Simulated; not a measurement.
# SiCs2F6, HSE06: a self-consistent calculation at fixed positions

Program: an electronic-structure code (development build), plane waves with its own PAW datasets. The cell is strained, with displaced atoms. It was generated, and needn't be a real material.

## Input

Lengths are in Å, energies in eV and positions fractional. Keys for the starting density, mixing and convergence are left out.

```yaml
crystal:
  lattice:
    - [-0.036288, 4.503098, 4.417827]
    - [4.381634, 0.008709, 4.372831]
    - [4.352244, 4.428711, 0.038099]
  atoms:
    - { symbol: Si, position: [0.999588, 0.991639, 0.006129] }
    - { symbol: Cs, position: [0.251616, 0.254606, 0.255298] }
    - { symbol: Cs, position: [0.75297, 0.749513, 0.752845] }
    - { symbol: F, position: [0.785867, 0.216441, 0.208253] }
    - { symbol: F, position: [0.208789, 0.787051, 0.209828] }
    - { symbol: F, position: [0.215949, 0.788408, 0.785886] }
    - { symbol: F, position: [0.789767, 0.20901, 0.784247] }
    - { symbol: F, position: [0.210511, 0.211328, 0.788605] }
    - { symbol: F, position: [0.781077, 0.797379, 0.210697] }
kpoints:
  mp_grid: { grid: [2, 2, 2], shift: [0, 0, 0] }
magnetization:
  spin_polarized: false
scf:
  occupations: { method: methfessel_paxton, width: 0.2745 }
hamiltonian:
  pseudopotentials: { kind: paw }
  xc: hse06
basis:
  ecutwfc: 420
```

## Result

The hybrid ran on the mesh above. Its free energy and density were then corrected to a 4×4×4 mesh, by adding the change that a PBE run showed between the two meshes.

- Free energy: -16846.9721 eV per cell, -1871.8858 eV per atom (its zero depends on the PAW datasets)
- Valence electrons: 64
- k-points at the start of the run: 8
- Spin: not polarised

Electrons near each atom are the smooth valence density's integral over a sphere (radii in Å: Si 1.40, Cs 1.40, F 0.96). The spheres may overlap, only waves up to 11 Å⁻¹ are summed, and the values aren't ionic charges.

| Atom | Electrons |
|---|---|
| Si 1 | 4.73 |
| Cs 2 | 6.71 |
| Cs 3 | 6.71 |
| F 4 | 6.73 |
| F 5 | 6.74 |
| F 6 | 6.74 |
| F 7 | 6.72 |
| F 8 | 6.73 |
| F 9 | 6.75 |

Long-wave Fourier components of the smooth valence density, as its integral over the cell times exp(-iG·r), in electrons:

| h k l | d, Å | Re | Im |
|---|---|---|---|
| 1 0 0 | 5.148 | 11.2 | 0.09 |
| 1 1 1 | 5.093 | 11.9 | 0.13 |
| 0 1 0 | 5.079 | 11.5 | -0.05 |
| 0 0 1 | 5.035 | 11.3 | 0.09 |
| 1 0 1 | 4.461 | 5.46 | 0.62 |
| 0 1 1 | 4.385 | 5.43 | 0.46 |
| 1 1 0 | 4.376 | 5.58 | 0.33 |
| 2 1 1 | 3.153 | -1.22 | -1.20 |
| 1 -1 0 | 3.150 | -1.37 | 0.54 |
| 1 1 2 | 3.104 | -1.36 | -1.18 |
| 1 0 -1 | 3.099 | -1.57 | -0.05 |
| 1 2 1 | 3.095 | -1.27 | 0.60 |
| 0 1 -1 | 3.095 | -1.26 | 0.13 |
| 2 0 1 | 2.706 | -2.46 | -0.09 |

This state isn't known to be the ground state.
